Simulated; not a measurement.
# Sc2Cr2Pb2O2, HSE06: a self-consistent calculation at fixed positions

Program: an electronic-structure code (development build), plane waves with its own PAW datasets. The cell is a known structure type with other elements put in, at an estimated volume. It was generated, and needn't be a real material.

## Input

Lengths are in Å, energies in eV and positions fractional. Keys for the starting density, mixing and convergence are left out.

```yaml
crystal:
  lattice:
    - [4.019093, 0.0, 0.0]
    - [0.0, 4.019093, 0.0]
    - [0.0, 0.0, 8.98576]
  atoms:
    - { symbol: Sc, position: [0.25, 0.25, 0.1346] }
    - { symbol: Sc, position: [0.75, 0.75, 0.8654] }
    - { symbol: Cr, position: [0.75, 0.25, 0.5] }
    - { symbol: Cr, position: [0.25, 0.75, 0.5] }
    - { symbol: Pb, position: [0.25, 0.25, 0.6688] }
    - { symbol: Pb, position: [0.75, 0.75, 0.3312] }
    - { symbol: O, position: [0.75, 0.25, 0.0] }
    - { symbol: O, position: [0.25, 0.75, 0.0] }
kpoints:
  mp_grid: { grid: [3, 3, 1], shift: [0, 0, 0] }
magnetization:
  spin_polarized: false
scf:
  occupations: { method: fermi_dirac }
hamiltonian:
  pseudopotentials: { kind: paw }
  xc: hse06
basis:
  ecutwfc: 420
```

## Result

The hybrid ran on the mesh above. Its free energy and density were then corrected to a 5×5×2 mesh, by adding the change that a PBE run showed between the two meshes.

- Free energy: -35977.8172 eV per cell, -4497.2272 eV per atom (its zero depends on the PAW datasets)
- Valence electrons: 90
- k-points at the start of the run: 3
- Spin: not polarised

Electrons near each atom are the smooth valence density's integral over a sphere (radii in Å: Sc 1.40, Cr 1.40, Pb 1.40, O 0.95). The spheres may overlap, only waves up to 11 Å⁻¹ are summed, and the values aren't ionic charges.

| Atom | Electrons |
|---|---|
| Sc 1 | 9.18 |
| Sc 2 | 9.18 |
| Cr 3 | 13.58 |
| Cr 4 | 13.58 |
| Pb 5 | 12.49 |
| Pb 6 | 12.49 |
| O 7 | 5.61 |
| O 8 | 5.61 |

Long-wave Fourier components of the smooth valence density, as its integral over the cell times exp(-iG·r), in electrons:

| h k l | d, Å | Re | Im |
|---|---|---|---|
| 0 0 1 | 8.986 | -14.1 | 0.00 |
| 0 0 2 | 4.493 | 21.2 | 0.00 |
| 0 1 1 | 3.669 | 5.05 | 0.00 |
| 0 1 -1 | 3.669 | -5.05 | 0.00 |
| 1 0 1 | 3.669 | 5.05 | 0.00 |
| 1 0 -1 | 3.669 | -5.05 | 0.00 |
| 0 1 2 | 2.995 | -25.0 | 0.00 |
| 0 1 -2 | 2.995 | 25.0 | 0.00 |
| 1 0 2 | 2.995 | -25.0 | 0.00 |
| 1 0 -2 | 2.995 | 25.0 | 0.00 |
| 0 0 3 | 2.995 | -4.67 | 0.00 |
| 1 1 0 | 2.842 | 0.85 | 0.00 |
| 1 -1 0 | 2.842 | -0.85 | 0.00 |
| 1 1 1 | 2.710 | -9.83 | 0.00 |

This state isn't known to be the ground state.
